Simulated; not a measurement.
# Na12O10Pb2, r2SCAN: a self-consistent calculation at fixed positions

Program: an electronic-structure code (development build), plane waves with its own PAW datasets. The cell is strained, with displaced atoms. It was generated, and needn't be a real material.

## Input

Lengths are in Å, energies in eV and positions fractional. Keys for the starting density, mixing and convergence are left out.

```yaml
crystal:
  lattice:
    - [-0.052368, 7.831335, 5.53171]
    - [3.695235, -3.874563, 2.672331]
    - [3.822226, 3.911874, -2.796976]
  atoms:
    - { symbol: Na, position: [0.14113, 0.139852, 0.453577] }
    - { symbol: Na, position: [0.641004, 0.642818, 0.943233] }
    - { symbol: Na, position: [0.133978, 0.563323, 0.867256] }
    - { symbol: Na, position: [0.649962, 0.065266, 0.364052] }
    - { symbol: Na, position: [0.353849, 0.360084, 0.068177] }
    - { symbol: Na, position: [0.848122, 0.839638, 0.560369] }
    - { symbol: Na, position: [0.348269, 0.920806, 0.642021] }
    - { symbol: Na, position: [0.845082, 0.434221, 0.147951] }
    - { symbol: O, position: [0.998995, 0.27779, 0.281781] }
    - { symbol: O, position: [0.51343, 0.77689, 0.770731] }
    - { symbol: O, position: [0.140493, 0.862594, 0.135209] }
    - { symbol: O, position: [0.637799, 0.367531, 0.626078] }
    - { symbol: O, position: [0.003007, 0.728929, 0.727334] }
    - { symbol: O, position: [0.495883, 0.221767, 0.231641] }
    - { symbol: O, position: [0.370851, 0.622961, 0.363274] }
    - { symbol: O, position: [0.867063, 0.131454, 0.880373] }
    - { symbol: O, position: [0.218623, 0.212473, 0.773292] }
    - { symbol: O, position: [0.737181, 0.721714, 0.267426] }
    - { symbol: Na, position: [0.373438, 0.853202, 0.116432] }
    - { symbol: Na, position: [0.882437, 0.374162, 0.616452] }
    - { symbol: Na, position: [0.125003, 0.626275, 0.385744] }
    - { symbol: Na, position: [0.623267, 0.120514, 0.882671] }
    - { symbol: Pb, position: [0.030785, 0.030093, 0.974276] }
    - { symbol: Pb, position: [0.527611, 0.518215, 0.460572] }
kpoints:
  mp_grid: { grid: [2, 3, 3], shift: [0.0, 0.5, 0.5] }
magnetization:
  spin_polarized: false
scf:
  occupations: { method: cold, width: 0.0863 }
  lower_state_search: "off"
hamiltonian:
  pseudopotentials: { kind: paw }
  xc: r2scan
basis:
  ecutwfc: 500
```

## Result

- Free energy: -47396.6760 eV per cell, -1974.8615 eV per atom (its zero depends on the PAW datasets)
- Energy extrapolated to zero smearing: -47396.6760 eV per cell
- Valence electrons: 196
- k-points at the start of the run: 10
- Spin: not polarised

Electrons near each atom are the smooth valence density's integral over a sphere (radii in Å: Na 1.40, O 0.95, Pb 1.40). The spheres may overlap, only waves up to 11 Å⁻¹ are summed, and the values aren't ionic charges.

| Atom | Electrons |
|---|---|
| Na 1 | 8.51 |
| Na 2 | 8.51 |
| Na 3 | 8.56 |
| Na 4 | 8.52 |
| Na 5 | 8.53 |
| Na 6 | 8.48 |
| Na 7 | 8.48 |
| Na 8 | 8.59 |
| O 9 | 5.68 |
| O 10 | 5.68 |
| O 11 | 5.68 |
| O 12 | 5.68 |
| O 13 | 5.71 |
| O 14 | 5.73 |
| O 15 | 5.73 |
| O 16 | 5.69 |
| O 17 | 5.68 |
| O 18 | 5.64 |
| Na 19 | 8.63 |
| Na 20 | 8.67 |
| Na 21 | 8.68 |
| Na 22 | 8.66 |
| Pb 23 | 12.35 |
| Pb 24 | 12.38 |

Long-wave Fourier components of the smooth valence density, as the integral over the cell of the density times exp(-iG·r), in electrons:

| h k l | d, Å | Re | Im |
|---|---|---|---|
| 1 0 0 | 9.026 | 1.06 | 0.59 |
| 0 0 1 | 5.851 | -0.47 | -1.64 |
| 0 1 0 | 5.666 | -1.54 | 1.33 |
| 1 0 1 | 5.441 | 0.52 | 1.48 |
| 1 -1 0 | 5.388 | 0.13 | -0.23 |
| 1 -1 1 | 4.690 | 0.00 | 1.00 |
| 2 0 0 | 4.513 | 12.1 | -11.9 |
| 1 0 -1 | 4.508 | 9.40 | -11.9 |
| 0 1 -1 | 4.478 | 13.2 | -11.5 |
| 1 1 0 | 4.369 | 12.8 | -11.0 |
| 2 -1 0 | 4.006 | -1.01 | -0.68 |
| 2 0 1 | 3.988 | 3.73 | 1.16 |
| 2 -1 1 | 3.904 | 8.75 | -1.54 |
| 0 1 1 | 3.757 | 7.47 | 4.25 |

This state isn't known to be the ground state.
